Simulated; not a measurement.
# SeRb2, PBE with spin-orbit coupling: a self-consistent calculation at fixed positions

Program: an electronic-structure code (development build), plane waves with its own PAW datasets. The cell is strained, with displaced atoms. It was generated, and needn't be a real material.

## Input

Lengths are in Å, energies in eV and positions fractional. Keys for the starting density, mixing and convergence are left out.

```yaml
crystal:
  lattice:
    - [0.01379, 3.965892, 4.015645]
    - [3.973057, -0.010588, 4.040022]
    - [3.987803, 4.005016, -0.025334]
  atoms:
    - { symbol: Se, position: [0.042969, 0.976088, 0.963222] }
    - { symbol: Rb, position: [0.161904, 0.294506, 0.303879] }
    - { symbol: Rb, position: [0.740249, 0.762327, 0.759793] }
kpoints:
  mp_grid: { grid: [4, 4, 4], shift: [0.0, 0.0, 0.0] }
magnetization:
  noncollinear: true
  spin_orbit: true
scf:
  occupations: { method: fermi_dirac }
hamiltonian:
  pseudopotentials: { kind: paw_fr }
  xc: pbe
basis:
  ecutwfc: 420
```

## Result

- Free energy: -12007.8672 eV per cell, -4002.6224 eV per atom (its zero depends on the PAW datasets)
- Energy extrapolated to zero smearing: -12007.8672 eV per cell
- Valence electrons: 34
- k-points at the start of the run: 36
- Spin: spinor wavefunctions, with every site's spin moment under 0.01 μB

Electrons near each atom are the smooth valence density's integral over a sphere (radii in Å: Se 1.40, Rb 1.40). The spheres may overlap, only waves up to 11 Å⁻¹ are summed, and the values aren't ionic charges.

| Atom | Electrons |
|---|---|
| Se 1 | 14.99 |
| Rb 2 | 7.49 |
| Rb 3 | 7.48 |

Long-wave Fourier components of the smooth valence density, as the integral over the cell of the density times exp(-iG·r), in electrons:

| h k l | d, Å | Re | Im |
|---|---|---|---|
| 0 0 1 | 4.651 | 11.8 | 3.51 |
| 0 1 0 | 4.628 | 12.4 | 2.29 |
| 1 1 1 | 4.612 | 13.6 | 1.54 |
| 1 0 0 | 4.590 | 16.1 | -2.77 |
| 1 1 0 | 4.040 | 1.80 | -2.97 |
| 1 0 1 | 3.990 | 1.83 | -1.69 |
| 0 1 1 | 3.974 | 1.87 | 8.73 |
| 0 1 -1 | 2.857 | 18.2 | -0.69 |
| 1 0 -1 | 2.833 | 15.4 | -1.54 |
| 1 2 1 | 2.833 | 17.5 | 0.81 |
| 1 1 2 | 2.826 | 17.2 | 1.47 |
| 2 1 1 | 2.822 | 17.5 | 0.11 |
| 1 -1 0 | 2.806 | 15.8 | -0.88 |
| 1 1 -1 | 2.440 | 10.3 | -2.65 |

This state isn't known to be the ground state.
